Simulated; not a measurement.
# Sn8Zn8Ba4, r2SCAN: a self-consistent calculation at fixed positions

Program: an electronic-structure code (development build), plane waves with its own PAW datasets. The cell is strained, with displaced atoms. It was generated, and needn't be a real material.

## Input

Lengths are in Å, energies in eV and positions fractional. Keys for the starting density, mixing and convergence are left out.

```yaml
crystal:
  lattice:
    - [9.470293, -0.220843, 0.166795]
    - [-0.110421, 4.703059, 0.093897]
    - [0.20147, 0.226834, 11.301321]
  atoms:
    - { symbol: Sn, position: [0.001202, 0.524691, 0.861263] }
    - { symbol: Sn, position: [0.510015, 0.443039, 0.855386] }
    - { symbol: Sn, position: [0.229699, 0.970303, 0.126861] }
    - { symbol: Sn, position: [0.752804, 0.920572, 0.148664] }
    - { symbol: Zn, position: [0.020329, 0.490575, 0.610987] }
    - { symbol: Zn, position: [0.508838, 0.548237, 0.625918] }
    - { symbol: Zn, position: [0.229196, 0.998302, 0.415617] }
    - { symbol: Zn, position: [0.744331, 0.939264, 0.370867] }
    - { symbol: Ba, position: [0.993576, 0.59009, 0.230204] }
    - { symbol: Ba, position: [0.50516, 0.484864, 0.233371] }
    - { symbol: Ba, position: [0.272669, 0.112129, 0.775699] }
    - { symbol: Ba, position: [0.725712, 0.02902, 0.746318] }
    - { symbol: Sn, position: [0.992472, 0.988139, 0.498399] }
    - { symbol: Sn, position: [0.461479, 0.010755, 0.517778] }
    - { symbol: Sn, position: [0.232812, 0.51149, 0.483773] }
    - { symbol: Sn, position: [0.757187, 0.456619, 0.530564] }
    - { symbol: Zn, position: [0.003552, 0.966769, 0.015508] }
    - { symbol: Zn, position: [0.518606, 0.97423, 0.982224] }
    - { symbol: Zn, position: [0.241271, 0.513942, 0.016573] }
    - { symbol: Zn, position: [0.742843, 0.424076, 0.003656] }
kpoints:
  mp_grid: { grid: [2, 4, 2], shift: [0.5, 0.5, 0.0] }
magnetization:
  spin_polarized: false
scf:
  occupations: { method: gaussian, width: 0.1419 }
  lower_state_search: "off"
hamiltonian:
  pseudopotentials: { kind: paw }
  xc: r2scan
basis:
  ecutwfc: 500
```

## Result

- Free energy: -98774.9336 eV per cell, -4938.7467 eV per atom (its zero depends on the PAW datasets)
- Energy extrapolated to zero smearing: -98774.8937 eV per cell
- Valence electrons: 248
- k-points at the start of the run: 8
- Spin: not polarised

Electrons near each atom are the smooth valence density's integral over a sphere (radii in Å: Sn 1.40, Zn 1.40, Ba 1.40). The spheres may overlap, only waves up to 11 Å⁻¹ are summed, and the values aren't ionic charges.

| Atom | Electrons |
|---|---|
| Sn 1 | 12.25 |
| Sn 2 | 12.51 |
| Sn 3 | 12.46 |
| Sn 4 | 12.46 |
| Zn 5 | 11.47 |
| Zn 6 | 11.44 |
| Zn 7 | 11.69 |
| Zn 8 | 11.24 |
| Ba 9 | 7.50 |
| Ba 10 | 7.38 |
| Ba 11 | 7.45 |
| Ba 12 | 7.44 |
| Sn 13 | 12.41 |
| Sn 14 | 12.40 |
| Sn 15 | 12.50 |
| Sn 16 | 12.35 |
| Zn 17 | 11.27 |
| Zn 18 | 11.16 |
| Zn 19 | 11.22 |
| Zn 20 | 11.12 |

Long-wave Fourier components of the smooth valence density, as its integral over the cell times exp(-iG·r), in electrons:

| h k l | d, Å | Re | Im |
|---|---|---|---|
| 0 0 1 | 11.289 | -4.34 | 3.15 |
| 1 0 0 | 9.458 | 2.97 | -0.65 |
| 1 0 1 | 7.385 | -2.40 | -5.24 |
| 1 0 -1 | 7.122 | -1.78 | 12.9 |
| 0 0 2 | 5.644 | 57.8 | -9.28 |
| 1 0 2 | 4.927 | 10.7 | -13.7 |
| 1 0 -2 | 4.770 | 4.37 | -8.44 |
| 2 0 0 | 4.729 | -0.47 | -11.1 |
| 0 1 0 | 4.696 | -0.30 | 7.02 |
| 2 0 1 | 4.420 | 1.21 | 30.8 |
| 0 1 1 | 4.401 | 15.1 | -33.4 |
| 2 0 -1 | 4.306 | 2.18 | -42.9 |
| 1 -1 0 | 4.289 | 0.21 | -8.73 |
| 0 1 -1 | 4.274 | -17.0 | 34.4 |

This state isn't known to be the ground state.
